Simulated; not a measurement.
# Pt4Si4Gd2, PBE: a self-consistent calculation at fixed positions

Program: an electronic-structure code (development build), plane waves with its own PAW datasets. The cell matches entry 1527414 of the Crystallography Open Database, at 1.041 times its volume per atom.

## Input

Lengths are in Å, energies in eV and positions fractional. Keys for the starting density, mixing and convergence are left out.

```yaml
crystal:
  lattice:
    - [4.238908, 0.0, 0.0]
    - [0.0, 4.238908, 0.0]
    - [0.0, 0.0, 9.944155]
  atoms:
    - { symbol: Pt, position: [0.0, 0.0, 0.0] }
    - { symbol: Pt, position: [0.5, 0.5, 0.0] }
    - { symbol: Si, position: [0.0, 0.0, 0.5] }
    - { symbol: Si, position: [0.5, 0.5, 0.5] }
    - { symbol: Pt, position: [0.0, 0.5, 0.376] }
    - { symbol: Pt, position: [0.5, 0.0, 0.624] }
    - { symbol: Si, position: [0.0, 0.5, 0.131] }
    - { symbol: Si, position: [0.5, 0.0, 0.869] }
    - { symbol: Gd, position: [0.0, 0.5, 0.744] }
    - { symbol: Gd, position: [0.5, 0.0, 0.256] }
kpoints:
  mp_grid: { grid: [4, 4, 2], shift: [0.5, 0.5, 0.5] }
magnetization:
  spin_polarized: false
scf:
  occupations: { method: fermi_dirac }
  lower_state_search: "off"
hamiltonian:
  pseudopotentials: { kind: paw }
  xc: pbe
basis:
  ecutwfc: 420
```

## Result

- Free energy: -71296.5681 eV per cell, -7129.6568 eV per atom (its zero depends on the PAW datasets)
- Energy extrapolated to zero smearing: -71295.6691 eV per cell
- Valence electrons: 124
- k-points at the start of the run: 3
- Spin: not polarised

Electrons near each atom are the smooth valence density's integral over a sphere (radii in Å: Pt 1.40, Si 1.40, Gd 1.40). The spheres may overlap, only waves up to 11 Å⁻¹ are summed, and the values aren't ionic charges.

| Atom | Electrons |
|---|---|
| Pt 1 | 17.14 |
| Pt 2 | 17.14 |
| Si 3 | 3.68 |
| Si 4 | 3.68 |
| Pt 5 | 17.32 |
| Pt 6 | 17.32 |
| Si 7 | 3.72 |
| Si 8 | 3.72 |
| Gd 9 | 15.81 |
| Gd 10 | 15.81 |

Long-wave Fourier components of the smooth valence density, as its integral over the cell times exp(-iG·r), in electrons:

| h k l | d, Å | Re | Im |
|---|---|---|---|
| 0 0 1 | 9.944 | 6.33 | 0.00 |
| 0 0 2 | 4.972 | 5.97 | 0.00 |
| 0 1 1 | 3.899 | 0.00 | -4.03 |
| 0 1 -1 | 3.899 | 0.00 | 4.03 |
| 1 0 1 | 3.899 | 0.00 | 4.03 |
| 1 0 -1 | 3.899 | 0.00 | -4.03 |
| 0 0 3 | 3.315 | 37.7 | 0.00 |
| 0 1 2 | 3.226 | 0.00 | -18.9 |
| 0 1 -2 | 3.226 | 0.00 | 18.9 |
| 1 0 2 | 3.226 | 0.00 | 18.9 |
| 1 0 -2 | 3.226 | 0.00 | -18.9 |
| 1 1 0 | 2.997 | -20.9 | 0.00 |
| 1 -1 0 | 2.997 | -20.9 | 0.00 |
| 1 1 1 | 2.870 | 33.3 | 0.00 |

This state isn't known to be the ground state.
